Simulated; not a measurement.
# Fe4P2O10, PBE: a self-consistent calculation at fixed positions

Program: an electronic-structure code (development build), plane waves with its own PAW datasets. The cell matches entry 1545075 of the Crystallography Open Database, at 1.034 times its volume per atom.

## Input

Lengths are in Å, energies in eV and positions fractional. Keys for the starting density, mixing and convergence are left out.

```yaml
crystal:
  lattice:
    - [0.0, 5.417182, 0.0]
    - [5.417182, 0.0, 0.0]
    - [2.708591, 2.708591, -6.322186]
  atoms:
    - { symbol: Fe, position: [0.5, 0.5, 0.0] }
    - { symbol: Fe, position: [0.5, 0.0, 0.5] }
    - { symbol: Fe, position: [0.0, 0.5, 0.0] }
    - { symbol: Fe, position: [0.5, 0.5, 0.5] }
    - { symbol: P, position: [0.875, 0.125, 0.75] }
    - { symbol: P, position: [0.125, 0.875, 0.25] }
    - { symbol: O, position: [0.2947, 0.808, 0.384] }
    - { symbol: O, position: [0.808, 0.8213, 0.884] }
    - { symbol: O, position: [0.8213, 0.808, 0.384] }
    - { symbol: O, position: [0.808, 0.2947, 0.884] }
    - { symbol: O, position: [0.7053, 0.192, 0.616] }
    - { symbol: O, position: [0.192, 0.7053, 0.116] }
    - { symbol: O, position: [0.1787, 0.192, 0.616] }
    - { symbol: O, position: [0.192, 0.1787, 0.116] }
    - { symbol: O, position: [0.625, 0.375, 0.25] }
    - { symbol: O, position: [0.375, 0.625, 0.75] }
kpoints:
  mp_grid: { grid: [4, 4, 3], shift: [0.5, 0.5, 0.0] }
magnetization:
  spin_polarized: false
scf:
  occupations: { method: fermi_dirac }
  lower_state_search: "off"
hamiltonian:
  pseudopotentials: { kind: paw }
  xc: pbe
basis:
  ecutwfc: 420
```

## Result

- Free energy: -25104.4232 eV per cell, -1569.0264 eV per atom (its zero depends on the PAW datasets)
- Energy extrapolated to zero smearing: -25104.2171 eV per cell
- Valence electrons: 134
- k-points at the start of the run: 16
- Spin: not polarised

Electrons near each atom are the smooth valence density's integral over a sphere (radii in Å: Fe 1.40, P 1.39, O 0.95). The spheres may overlap, only waves up to 11 Å⁻¹ are summed, and the values aren't ionic charges.

| Atom | Electrons |
|---|---|
| Fe 1 | 15.64 |
| Fe 2 | 15.64 |
| Fe 3 | 15.64 |
| Fe 4 | 15.64 |
| P 5 | 9.73 |
| P 6 | 9.73 |
| O 7 | 5.88 |
| O 8 | 5.88 |
| O 9 | 5.88 |
| O 10 | 5.88 |
| O 11 | 5.88 |
| O 12 | 5.88 |
| O 13 | 5.88 |
| O 14 | 5.88 |
| O 15 | 5.56 |
| O 16 | 5.56 |

Long-wave Fourier components of the smooth valence density, as its integral over the cell times exp(-iG·r), in electrons:

| h k l | d, Å | Re | Im |
|---|---|---|---|
| 0 1 0 | 4.979 | -21.4 | 0.00 |
| 0 1 1 | 4.979 | -21.4 | 0.00 |
| 1 0 0 | 4.979 | -21.4 | 0.00 |
| 1 0 1 | 4.979 | 21.4 | 0.00 |
| 0 1 2 | 3.326 | -35.7 | 0.00 |
| 0 1 -1 | 3.326 | -35.7 | 0.00 |
| 1 0 2 | 3.326 | -35.7 | 0.00 |
| 1 0 -1 | 3.326 | 35.7 | 0.00 |
| 1 1 0 | 3.276 | 15.0 | 0.00 |
| 1 1 2 | 3.276 | -15.0 | 0.00 |
| 1 -1 1 | 3.276 | -15.0 | 0.00 |
| 1 -1 -1 | 3.276 | 15.0 | 0.00 |
| 0 0 2 | 3.161 | 37.9 | 0.00 |
| 0 2 1 | 2.709 | 10.8 | 0.00 |

This state isn't known to be the ground state.
